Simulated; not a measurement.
# FeO3Ba, a composed functional: a self-consistent calculation at fixed positions

Program: an electronic-structure code (development build), plane waves with its own PAW datasets. The cell is strained, with displaced atoms. It was generated, and needn't be a real material.

## Input

Lengths are in Å, energies in eV and positions fractional. Keys for the starting density, mixing and convergence are left out.

```yaml
crystal:
  lattice:
    - [4.078056, -0.019238, -0.001268]
    - [-0.019238, 4.076614, 0.014]
    - [-0.001268, 0.014, 4.058142]
  atoms:
    - { symbol: Fe, position: [0.47667, 0.553153, 0.46284], spin: 4.0 }
    - { symbol: O, position: [0.527361, 0.45488, 0.980922], spin: 0.0 }
    - { symbol: O, position: [0.963553, 0.456888, 0.508328], spin: 0.0 }
    - { symbol: O, position: [0.526274, 0.031765, 0.467284], spin: 0.0 }
    - { symbol: Ba, position: [0.024262, 0.009075, 0.023693], spin: 0.0 }
kpoints:
  mp_grid: { grid: [3, 3, 3], shift: [0, 0, 0] }
magnetization:
  spin_polarized: true
scf:
  occupations: { method: fermi_dirac }
hamiltonian:
  pseudopotentials: { kind: paw }
  xc:
    exchange: pbe
    correlation: pbe
    exx: { coeff: 0.448, omega: 0.263 }
basis:
  ecutwfc: 420
```

## Result

The hybrid ran on the mesh above. Its free energy and density were then corrected to a 5×5×5 mesh, by adding the change that a PBE run showed between the two meshes.

- Free energy: -12138.8011 eV per cell, -2427.7602 eV per atom (its zero depends on the PAW datasets)
- Valence electrons: 44
- k-points at the start of the run: 14
- Spin: collinear
- Total spin moment of the cell: about 4.0 μB

Electrons near each atom are the smooth valence density's integral over a sphere (radii in Å: Fe 1.40, O 0.95, Ba 1.40). The spheres may overlap, only waves up to 11 Å⁻¹ are summed, and the values aren't ionic charges. The spin moments are the program's own, from other spheres that don't overlap.

| Atom | Electrons | Spin moment, μB |
|---|---|---|
| Fe 1 | 15.39 | 4.00 |
| O 2 | 5.63 | -0.12 |
| O 3 | 5.63 | -0.12 |
| O 4 | 5.66 | -0.07 |
| Ba 5 | 7.39 | 0.00 |

Long-wave Fourier components of the smooth valence density, as the integral over the cell of the density times exp(-iG·r), in electrons:

| h k l | d, Å | Re | Im |
|---|---|---|---|
| 1 0 0 | 4.078 | -12.4 | 0.30 |
| 0 1 0 | 4.076 | -11.5 | -0.06 |
| 0 0 1 | 4.058 | -12.1 | -3.89 |
| 1 -1 0 | 2.897 | 7.88 | 2.80 |
| 0 1 1 | 2.886 | 9.65 | -2.56 |
| 1 0 -1 | 2.877 | 9.51 | -2.51 |
| 1 0 1 | 2.876 | 8.65 | 2.71 |
| 1 1 0 | 2.869 | 9.96 | -2.74 |
| 0 1 -1 | 2.866 | 7.93 | -3.11 |
| 1 -1 -1 | 2.364 | 3.18 | -4.86 |
| 1 -1 1 | 2.352 | 5.40 | -7.39 |
| 1 1 1 | 2.348 | 2.87 | 0.77 |
| 1 1 -1 | 2.338 | 3.17 | 3.69 |
| 2 0 0 | 2.039 | 17.7 | 1.52 |

This state isn't known to be the ground state. The atoms' spin moments are those before the correction to the finer mesh. A hybrid can settle in a wrong state on a partly filled d or f shell, so these values are doubtful.
